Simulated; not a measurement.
# HfNi2Sn, PBE with spin-orbit coupling: a self-consistent calculation at fixed positions

Program: an electronic-structure code (development build), plane waves with its own PAW datasets. The cell is strained, with displaced atoms. It was generated, and needn't be a real material.

## Input

Lengths are in Å, energies in eV and positions fractional. Keys for the starting density, mixing and convergence are left out.

```yaml
crystal:
  lattice:
    - [-0.010105, 3.17987, 3.179463]
    - [3.190414, -0.01783, 3.187188]
    - [3.169964, 3.167145, 0.002619]
  atoms:
    - { symbol: Hf, position: [0.485384, 0.523085, 0.496692] }
    - { symbol: Ni, position: [0.235064, 0.262304, 0.216113], spin: 2, spin_axis: [0.70742, 0.70679, 0.00058] }
    - { symbol: Ni, position: [0.76333, 0.740699, 0.735228], spin: 2, spin_axis: [0.70742, 0.70679, 0.00058] }
    - { symbol: Sn, position: [0.047318, 0.999232, 0.974526] }
kpoints:
  mp_grid: { grid: [5, 5, 5], shift: [0.0, 0.5, 0.5] }
magnetization:
  noncollinear: true
  spin_orbit: true
scf:
  occupations: { method: fermi_dirac }
hamiltonian:
  pseudopotentials: { kind: paw_fr }
  xc: pbe
basis:
  ecutwfc: 420
```

## Result

- Free energy: -33448.0889 eV per cell, -8362.0222 eV per atom (its zero depends on the PAW datasets)
- Energy extrapolated to zero smearing: -33448.0477 eV per cell
- Valence electrons: 76
- k-points at the start of the run: 125
- Spin: spinor wavefunctions, with every site's spin moment under 0.01 μB

Electrons near each atom are the smooth valence density's integral over a sphere (radii in Å: Hf 1.40, Ni 1.38, Sn 1.40). The spheres may overlap, only waves up to 11 Å⁻¹ are summed, and the values aren't ionic charges.

| Atom | Electrons |
|---|---|
| Hf 1 | 24.01 |
| Ni 2 | 17.77 |
| Ni 3 | 17.75 |
| Sn 4 | 12.45 |

Long-wave Fourier components of the smooth valence density, as the integral over the cell of the density times exp(-iG·r), in electrons:

| h k l | d, Å | Re | Im |
|---|---|---|---|
| 0 1 0 | 3.693 | -11.8 | 2.91 |
| 1 0 0 | 3.681 | -7.69 | -4.59 |
| 1 1 1 | 3.666 | -12.4 | -0.97 |
| 0 0 1 | 3.662 | -8.32 | 1.39 |
| 0 1 1 | 3.185 | -1.45 | -4.89 |
| 1 0 1 | 3.182 | -1.02 | -3.53 |
| 1 1 0 | 3.182 | -1.87 | -3.32 |
| 1 -1 0 | 2.262 | 42.0 | 1.76 |
| 1 2 1 | 2.255 | 42.3 | 0.01 |
| 0 1 -1 | 2.252 | 42.0 | -6.88 |
| 2 1 1 | 2.248 | 41.5 | 1.78 |
| 1 0 -1 | 2.248 | 41.7 | -5.07 |
| 1 1 2 | 2.240 | 41.3 | 6.75 |
| 0 2 1 | 1.927 | -4.81 | 4.14 |

This state isn't known to be the ground state.
